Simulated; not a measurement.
# Zn10Eu2, PBE: a self-consistent calculation at fixed positions

Program: an electronic-structure code (development build), plane waves with its own PAW datasets. The cell matches entry 1524047 of the Crystallography Open Database, at 1.046 times its volume per atom.

## Input

Lengths are in Å, energies in eV and positions fractional. Keys for the starting density, mixing and convergence are left out.

```yaml
crystal:
  lattice:
    - [5.51935762, 0.0, 0.0]
    - [-5.51935762, 9.55980759, 0.0]
    - [0.0, 0.0, 4.38137714]
  atoms:
    - { symbol: Zn, position: [0.3333, 0.33335, 0.0], spin: 0.0 }
    - { symbol: Zn, position: [0.3333, 0.83335, 0.0], spin: 0.0 }
    - { symbol: Zn, position: [0.6666, 0.16665, 0.0], spin: 0.0 }
    - { symbol: Zn, position: [0.6666, 0.66665, 0.0], spin: 0.0 }
    - { symbol: Eu, position: [0.0, 0.0, 0.0], spin: 7.0 }
    - { symbol: Eu, position: [0.0, 0.5, 0.0], spin: -7.0 }
    - { symbol: Zn, position: [0.5, 0.0, 0.5], spin: 0.0 }
    - { symbol: Zn, position: [0.5, 0.5, 0.5], spin: 0.0 }
    - { symbol: Zn, position: [0.5, 0.25, 0.5], spin: 0.0 }
    - { symbol: Zn, position: [0.5, 0.75, 0.5], spin: 0.0 }
    - { symbol: Zn, position: [0.0, 0.25, 0.5], spin: 0.0 }
    - { symbol: Zn, position: [0.0, 0.75, 0.5], spin: 0.0 }
kpoints:
  mp_grid: { grid: [4, 2, 4], shift: [0.0, 0.5, 0.0] }
magnetization:
  spin_polarized: true
scf:
  occupations: { method: fermi_dirac }
hamiltonian:
  pseudopotentials: { kind: paw }
  xc: pbe
basis:
  ecutwfc: 420
```

## Result

- Free energy: -50726.4749 eV per cell, -4227.2062 eV per atom (its zero depends on the PAW datasets)
- Energy extrapolated to zero smearing: -50726.3453 eV per cell
- Valence electrons: 154
- k-points at the start of the run: 12
- Spin: collinear
- Total spin moment of the cell: about 0.0 μB

Electrons near each atom are the smooth valence density's integral over a sphere (radii in Å: Zn 1.40, Eu 1.40). The spheres may overlap, only waves up to 11 Å⁻¹ are summed, and the values aren't ionic charges. The spin moments are the program's own, from other spheres that don't overlap.

| Atom | Electrons | Spin moment, μB |
|---|---|---|
| Zn 1 | 11.32 | 0.00 |
| Zn 2 | 11.32 | 0.00 |
| Zn 3 | 11.32 | 0.00 |
| Zn 4 | 11.32 | 0.00 |
| Eu 5 | 14.78 | 6.74 |
| Eu 6 | 14.78 | -6.74 |
| Zn 7 | 11.23 | 0.00 |
| Zn 8 | 11.23 | 0.00 |
| Zn 9 | 11.23 | 0.00 |
| Zn 10 | 11.23 | 0.00 |
| Zn 11 | 11.23 | 0.00 |
| Zn 12 | 11.23 | 0.00 |

Long-wave Fourier components of the smooth valence density, as its integral over the cell times exp(-iG·r), in electrons:

| h k l | d, Å | Re | Im |
|---|---|---|---|
| 1 0 0 | 4.780 | -14.7 | -0.01 |
| 1 -2 0 | 4.780 | -14.7 | -0.01 |
| 0 2 0 | 4.780 | -14.7 | 0.00 |
| 0 0 1 | 4.381 | 5.10 | 0.00 |
| 1 0 1 | 3.230 | 20.6 | -0.01 |
| 1 0 -1 | 3.230 | 20.6 | -0.01 |
| 1 -2 1 | 3.230 | 20.6 | -0.01 |
| 1 -2 -1 | 3.230 | 20.6 | -0.01 |
| 0 2 1 | 3.230 | 20.6 | 0.00 |
| 0 2 -1 | 3.230 | 20.6 | 0.00 |
| 2 -2 0 | 2.760 | 33.9 | 0.02 |
| 1 2 0 | 2.760 | 33.9 | 0.01 |
| 1 -4 0 | 2.760 | 33.9 | 0.01 |
| 2 0 0 | 2.390 | 44.5 | -0.01 |

This state isn't known to be the ground state.
